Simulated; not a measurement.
# Mo2S4, r2SCAN: a self-consistent calculation at fixed positions

Program: an electronic-structure code (development build), plane waves with its own PAW datasets. The cell is a known structure type with other elements put in, then strained and with its atoms displaced. It was generated, and needn't be a real material.

## Input

Lengths are in Å, energies in eV and positions fractional. Keys for the starting density, mixing and convergence are left out.

```yaml
crystal:
  lattice:
    - [3.088009, -0.075211, 0.016379]
    - [-1.609139, 2.732295, 0.016718]
    - [0.065359, 0.114769, 12.955235]
  atoms:
    - { symbol: Mo, position: [0.293361, 0.612714, 0.247321] }
    - { symbol: Mo, position: [0.677266, 0.336344, 0.747143] }
    - { symbol: S, position: [0.326581, 0.624115, 0.619359] }
    - { symbol: S, position: [0.664885, 0.298685, 0.127825] }
    - { symbol: S, position: [0.366444, 0.703373, 0.87395] }
    - { symbol: S, position: [0.678533, 0.282589, 0.370118] }
kpoints:
  mp_grid: { grid: [7, 7, 2], shift: [0.5, 0.0, 0.5] }
magnetization:
  spin_polarized: false
scf:
  occupations: { method: fermi_dirac }
  lower_state_search: "off"
hamiltonian:
  pseudopotentials: { kind: paw }
  xc: r2scan
basis:
  ecutwfc: 500
```

## Result

- Free energy: -13563.5887 eV per cell, -2260.5981 eV per atom (its zero depends on the PAW datasets)
- Energy extrapolated to zero smearing: -13563.5886 eV per cell
- Valence electrons: 52
- k-points at the start of the run: 49
- Spin: not polarised

Electrons near each atom are the smooth valence density's integral over a sphere (radii in Å: Mo 1.40, S 1.32). The spheres may overlap, only waves up to 11 Å⁻¹ are summed, and the values aren't ionic charges.

| Atom | Electrons |
|---|---|
| Mo 1 | 13.11 |
| Mo 2 | 12.89 |
| S 3 | 5.46 |
| S 4 | 5.59 |
| S 5 | 5.46 |
| S 6 | 5.55 |

Long-wave Fourier components of the smooth valence density, as its integral over the cell times exp(-iG·r), in electrons:

| h k l | d, Å | Re | Im |
|---|---|---|---|
| 0 0 1 | 12.953 | -0.13 | -0.31 |
| 0 0 2 | 6.476 | -24.3 | -0.83 |
| 0 0 3 | 4.318 | -0.23 | 0.67 |
| 0 0 4 | 3.238 | 4.95 | 0.51 |
| 1 -1 0 | 2.735 | -11.7 | 1.46 |
| 0 1 0 | 2.692 | -11.9 | -1.99 |
| 1 -1 1 | 2.676 | 6.97 | 0.04 |
| 1 -1 -1 | 2.676 | -7.23 | -0.47 |
| 0 1 1 | 2.645 | 5.24 | 1.49 |
| 0 1 -1 | 2.626 | -4.30 | -0.47 |
| 1 0 0 | 2.622 | -8.85 | -0.15 |
| 0 0 5 | 2.591 | 0.15 | 0.48 |
| 1 0 1 | 2.579 | -7.64 | -1.31 |
| 1 0 -1 | 2.561 | 6.93 | 1.29 |

This state isn't known to be the ground state.
